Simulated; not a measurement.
# InRb2Cl6Na, PBE: a self-consistent calculation at fixed positions

Program: an electronic-structure code (development build), plane waves with its own PAW datasets. The cell is a known structure type with other elements put in, at an estimated volume. It was generated, and needn't be a real material.

## Input

Lengths are in Å, energies in eV and positions fractional. Keys for the starting density, mixing and convergence are left out.

```yaml
crystal:
  lattice:
    - [0.0, 5.241074, 5.241074]
    - [5.241074, 0.0, 5.241074]
    - [5.241074, 5.241074, 0.0]
  atoms:
    - { symbol: In, position: [0.5, 0.5, 0.5] }
    - { symbol: Rb, position: [0.25, 0.25, 0.25] }
    - { symbol: Rb, position: [0.75, 0.75, 0.75] }
    - { symbol: Cl, position: [0.73859, 0.26141, 0.26141] }
    - { symbol: Cl, position: [0.26141, 0.73859, 0.26141] }
    - { symbol: Cl, position: [0.26141, 0.73859, 0.73859] }
    - { symbol: Cl, position: [0.73859, 0.26141, 0.73859] }
    - { symbol: Cl, position: [0.26141, 0.26141, 0.73859] }
    - { symbol: Cl, position: [0.73859, 0.73859, 0.26141] }
    - { symbol: Na, position: [0.0, 0.0, 0.0] }
kpoints:
  mp_grid: { grid: [3, 3, 3], shift: [0.0, 0.0, 0.0] }
magnetization:
  spin_polarized: false
scf:
  occupations: { method: tetrahedron }
  lower_state_search: "off"
hamiltonian:
  pseudopotentials: { kind: paw }
  xc: pbe
basis:
  ecutwfc: 420
```

## Result

- Free energy: -20112.2374 eV per cell, -2011.2237 eV per atom (its zero depends on the PAW datasets)
- Valence electrons: 82
- k-points at the start of the run: 4
- Spin: not polarised

Electrons near each atom are the smooth valence density's integral over a sphere (radii in Å: In 1.40, Rb 1.40, Cl 1.28, Na 1.40). The spheres may overlap, only waves up to 11 Å⁻¹ are summed, and the values aren't ionic charges.

| Atom | Electrons |
|---|---|
| In 1 | 11.43 |
| Rb 2 | 7.42 |
| Rb 3 | 7.42 |
| Cl 4 | 6.24 |
| Cl 5 | 6.24 |
| Cl 6 | 6.24 |
| Cl 7 | 6.24 |
| Cl 8 | 6.24 |
| Cl 9 | 6.24 |
| Na 10 | 8.28 |

Long-wave Fourier components of the smooth valence density, as its integral over the cell times exp(-iG·r), in electrons:

| h k l | d, Å | Re | Im |
|---|---|---|---|
| 0 0 1 | 6.052 | -5.44 | 0.00 |
| 0 1 0 | 6.052 | -5.44 | 0.00 |
| 1 0 0 | 6.052 | -5.44 | 0.00 |
| 1 1 1 | 6.052 | -5.44 | 0.00 |
| 0 1 1 | 5.241 | 16.4 | 0.00 |
| 1 0 1 | 5.241 | 16.4 | 0.00 |
| 1 1 0 | 5.241 | 16.4 | 0.00 |
| 0 1 -1 | 3.706 | 17.3 | 0.00 |
| 1 0 -1 | 3.706 | 17.3 | 0.00 |
| 1 1 2 | 3.706 | 17.3 | 0.00 |
| 1 2 1 | 3.706 | 17.3 | 0.00 |
| 1 -1 0 | 3.706 | 17.3 | 0.00 |
| 2 1 1 | 3.706 | 17.3 | 0.00 |
| 1 1 -1 | 3.160 | -0.48 | 0.00 |

This state isn't known to be the ground state.
